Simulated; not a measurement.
# Ca2H2Cl2, LDA: a self-consistent calculation at fixed positions

Program: an electronic-structure code (development build), plane waves with its own PAW datasets. The cell is strained, with displaced atoms. It was generated, and needn't be a real material.

## Input

Lengths are in Å, energies in eV and positions fractional. Keys for the starting density, mixing and convergence are left out.

```yaml
crystal:
  lattice:
    - [3.914258, 0.001159, -0.020009]
    - [0.001159, 3.862779, -0.013794]
    - [-0.035648, -0.024575, 6.959805]
  atoms:
    - { symbol: Ca, position: [0.007146, 0.575625, 0.163151] }
    - { symbol: Ca, position: [0.512411, 0.075669, 0.855215] }
    - { symbol: H, position: [0.013939, 0.048545, 0.044984] }
    - { symbol: H, position: [0.520444, 0.512078, 0.042198] }
    - { symbol: Cl, position: [0.029603, 0.568283, 0.6858] }
    - { symbol: Cl, position: [0.483628, 0.941078, 0.344659] }
kpoints:
  mp_grid: { grid: [5, 5, 3], shift: [0.5, 0.0, 0.5] }
magnetization:
  spin_polarized: false
scf:
  occupations: { method: fermi_dirac }
  lower_state_search: "off"
hamiltonian:
  pseudopotentials: { kind: paw }
  xc: lda
basis:
  ecutwfc: 420
```

## Result

- Free energy: -5673.3169 eV per cell, -945.5528 eV per atom (its zero depends on the PAW datasets)
- Energy extrapolated to zero smearing: -5673.3169 eV per cell
- Valence electrons: 36
- k-points at the start of the run: 38
- Spin: not polarised

Electrons near each atom are the smooth valence density's integral over a sphere (radii in Å: Ca 1.40, H 0.66, Cl 1.28). The spheres may overlap, only waves up to 11 Å⁻¹ are summed, and the values aren't ionic charges.

| Atom | Electrons |
|---|---|
| Ca 1 | 8.59 |
| Ca 2 | 8.43 |
| H 3 | 0.68 |
| H 4 | 0.68 |
| Cl 5 | 6.17 |
| Cl 6 | 6.20 |

Long-wave Fourier components of the smooth valence density, as its integral over the cell times exp(-iG·r), in electrons:

| h k l | d, Å | Re | Im |
|---|---|---|---|
| 0 0 1 | 6.959 | 5.78 | -0.60 |
| 1 0 0 | 3.914 | -0.04 | -1.11 |
| 0 1 0 | 3.863 | 0.05 | 3.47 |
| 0 0 2 | 3.480 | -7.38 | 0.49 |
| 1 0 -1 | 3.427 | 0.43 | 3.68 |
| 1 0 1 | 3.397 | -0.09 | -2.22 |
| 0 1 -1 | 3.388 | -4.51 | -4.30 |
| 0 1 1 | 3.367 | 4.01 | 0.37 |
| 1 1 0 | 2.750 | -12.7 | 5.24 |
| 1 -1 0 | 2.749 | -13.9 | -3.97 |
| 1 0 -2 | 2.614 | -1.30 | 14.4 |
| 0 1 -2 | 2.595 | -2.31 | -14.2 |
| 1 0 2 | 2.587 | -2.58 | -13.1 |
| 0 1 2 | 2.576 | 5.61 | 10.4 |

This state isn't known to be the ground state.
